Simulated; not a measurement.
# O6Tl6W2C2, r2SCAN: a self-consistent calculation at fixed positions

Program: an electronic-structure code (development build), plane waves with its own PAW datasets. The cell is a known structure type with other elements put in, then strained and with its atoms displaced. It was generated, and needn't be a real material.

## Input

Lengths are in Å, energies in eV and positions fractional. Keys for the starting density, mixing and convergence are left out.

```yaml
crystal:
  lattice:
    - [3.732511, 6.652332, -0.115617]
    - [-3.558727, 6.609141, 0.083986]
    - [-0.161304, -0.013668, 6.039447]
  atoms:
    - { symbol: O, position: [0.681932, 0.51279, 0.270826] }
    - { symbol: O, position: [0.312133, 0.507707, 0.729127] }
    - { symbol: O, position: [0.802043, 0.184326, 0.252434] }
    - { symbol: O, position: [0.189287, 0.820059, 0.735807] }
    - { symbol: O, position: [0.012, 0.288778, 0.242264] }
    - { symbol: O, position: [0.000541, 0.683086, 0.745636] }
    - { symbol: Tl, position: [0.242097, 0.909427, 0.246974] }
    - { symbol: Tl, position: [0.740064, 0.089806, 0.740642] }
    - { symbol: Tl, position: [0.813767, 0.769862, 0.244368] }
    - { symbol: Tl, position: [0.153739, 0.24011, 0.733579] }
    - { symbol: W, position: [0.512626, 0.990073, 0.004027] }
    - { symbol: W, position: [0.50303, 0.013696, 0.472669] }
    - { symbol: C, position: [0.820215, 0.338441, 0.265855] }
    - { symbol: C, position: [0.179256, 0.678423, 0.754453] }
    - { symbol: Tl, position: [0.410749, 0.363141, 0.226799] }
    - { symbol: Tl, position: [0.582512, 0.660646, 0.742746] }
kpoints:
  mp_grid: { grid: [3, 3, 3], shift: [0.0, 0.0, 0.5] }
magnetization:
  spin_polarized: false
scf:
  occupations: { method: cold, width: 0.0178 }
  lower_state_search: "off"
hamiltonian:
  pseudopotentials: { kind: paw }
  xc: r2scan
basis:
  ecutwfc: 500
```

## Result

- Free energy: -93442.9916 eV per cell, -5840.1870 eV per atom (its zero depends on the PAW datasets)
- Energy extrapolated to zero smearing: -93442.9914 eV per cell
- Valence electrons: 150
- k-points at the start of the run: 14
- Spin: not polarised

Electrons near each atom are the smooth valence density's integral over a sphere (radii in Å: O 0.95, Tl 1.40, W 1.40, C 1.06). The spheres may overlap, only waves up to 11 Å⁻¹ are summed, and the values aren't ionic charges.

| Atom | Electrons |
|---|---|
| O 1 | 6.16 |
| O 2 | 6.19 |
| O 3 | 6.03 |
| O 4 | 6.28 |
| O 5 | 5.91 |
| O 6 | 5.85 |
| Tl 7 | 11.26 |
| Tl 8 | 11.29 |
| Tl 9 | 11.50 |
| Tl 10 | 11.23 |
| W 11 | 12.59 |
| W 12 | 12.53 |
| C 13 | 6.64 |
| C 14 | 7.29 |
| Tl 15 | 11.26 |
| Tl 16 | 11.25 |

Long-wave Fourier components of the smooth valence density, as its integral over the cell times exp(-iG·r), in electrons:

| h k l | d, Å | Re | Im |
|---|---|---|---|
| 1 1 0 | 6.630 | -13.1 | 0.36 |
| 1 0 0 | 6.434 | -18.9 | 1.44 |
| 0 1 0 | 6.333 | 17.9 | 1.22 |
| 0 0 1 | 6.033 | -2.07 | -2.35 |
| 1 0 -1 | 4.514 | -13.2 | -2.78 |
| 1 1 -1 | 4.471 | 9.12 | -0.08 |
| 0 1 1 | 4.470 | -10.4 | -0.84 |
| 1 1 1 | 4.453 | -11.0 | 2.01 |
| 1 0 1 | 4.296 | 11.4 | 2.93 |
| 0 1 -1 | 4.273 | 11.2 | 3.34 |
| 2 1 0 | 3.811 | 7.06 | -6.95 |
| 1 2 0 | 3.747 | -12.5 | 0.04 |
| 1 -1 0 | 3.641 | -7.25 | 3.89 |
| 2 2 0 | 3.315 | -5.44 | -0.04 |

This state isn't known to be the ground state.
